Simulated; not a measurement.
# Ru12C4, PBE: a self-consistent calculation at fixed positions

Program: an electronic-structure code (development build), plane waves with its own PAW datasets. The cell is a known structure type with other elements put in, at an estimated volume. It was generated, and needn't be a real material.

## Input

Lengths are in Å, energies in eV and positions fractional. Keys for the starting density, mixing and convergence are left out.

```yaml
crystal:
  lattice:
    - [4.862169, 0.0, 0.0]
    - [0.0, 6.240572, 0.0]
    - [0.0, 0.0, 4.312485]
  atoms:
    - { symbol: Ru, position: [0.5263, 0.75, 0.1378] }
    - { symbol: Ru, position: [0.9737, 0.25, 0.6378] }
    - { symbol: Ru, position: [0.0263, 0.75, 0.3622] }
    - { symbol: Ru, position: [0.4737, 0.25, 0.8622] }
    - { symbol: Ru, position: [0.3182, 0.4397, 0.3372] }
    - { symbol: Ru, position: [0.1818, 0.5603, 0.8372] }
    - { symbol: Ru, position: [0.8182, 0.0603, 0.1628] }
    - { symbol: Ru, position: [0.6818, 0.9397, 0.6628] }
    - { symbol: Ru, position: [0.6818, 0.5603, 0.6628] }
    - { symbol: Ru, position: [0.8182, 0.4397, 0.1628] }
    - { symbol: Ru, position: [0.1818, 0.9397, 0.8372] }
    - { symbol: Ru, position: [0.3182, 0.0603, 0.3372] }
    - { symbol: C, position: [0.379, 0.75, 0.548] }
    - { symbol: C, position: [0.121, 0.25, 0.048] }
    - { symbol: C, position: [0.879, 0.75, 0.952] }
    - { symbol: C, position: [0.621, 0.25, 0.452] }
kpoints:
  mp_grid: { grid: [4, 3, 4], shift: [0.5, 0.0, 0.0] }
magnetization:
  spin_polarized: false
scf:
  occupations: { method: fermi_dirac }
  lower_state_search: "off"
hamiltonian:
  pseudopotentials: { kind: paw }
  xc: pbe
basis:
  ecutwfc: 420
```

## Result

- Free energy: -71508.8641 eV per cell, -4469.3040 eV per atom (its zero depends on the PAW datasets)
- Energy extrapolated to zero smearing: -71508.7067 eV per cell
- Valence electrons: 208
- k-points at the start of the run: 12
- Spin: not polarised

Electrons near each atom are the smooth valence density's integral over a sphere (radii in Å: Ru 1.40, C 1.06). The spheres may overlap, only waves up to 11 Å⁻¹ are summed, and the values aren't ionic charges.

| Atom | Electrons |
|---|---|
| Ru 1 | 17.27 |
| Ru 2 | 17.27 |
| Ru 3 | 17.27 |
| Ru 4 | 17.27 |
| Ru 5 | 17.30 |
| Ru 6 | 17.30 |
| Ru 7 | 17.30 |
| Ru 8 | 17.30 |
| Ru 9 | 17.30 |
| Ru 10 | 17.30 |
| Ru 11 | 17.30 |
| Ru 12 | 17.30 |
| C 13 | 5.01 |
| C 14 | 5.01 |
| C 15 | 5.01 |
| C 16 | 5.01 |

Long-wave Fourier components of the smooth valence density, as its integral over the cell times exp(-iG·r), in electrons:

| h k l | d, Å | Re | Im |
|---|---|---|---|
| 0 1 1 | 3.548 | 2.59 | 0.00 |
| 0 1 -1 | 3.548 | -2.59 | 0.00 |
| 1 0 1 | 3.226 | -1.68 | 0.00 |
| 1 0 -1 | 3.226 | -1.68 | 0.00 |
| 0 2 0 | 3.120 | 8.43 | 0.00 |
| 1 1 1 | 2.866 | 3.22 | 0.00 |
| 1 1 -1 | 2.866 | 3.22 | 0.00 |
| 1 -1 1 | 2.866 | -3.22 | 0.00 |
| 1 -1 -1 | 2.866 | -3.22 | 0.00 |
| 2 0 0 | 2.431 | -10.8 | 0.00 |
| 2 1 0 | 2.265 | 18.4 | 0.00 |
| 2 -1 0 | 2.265 | -18.4 | 0.00 |
| 1 2 1 | 2.243 | 22.0 | 0.00 |
| 1 2 -1 | 2.243 | 22.0 | 0.00 |

This state isn't known to be the ground state.
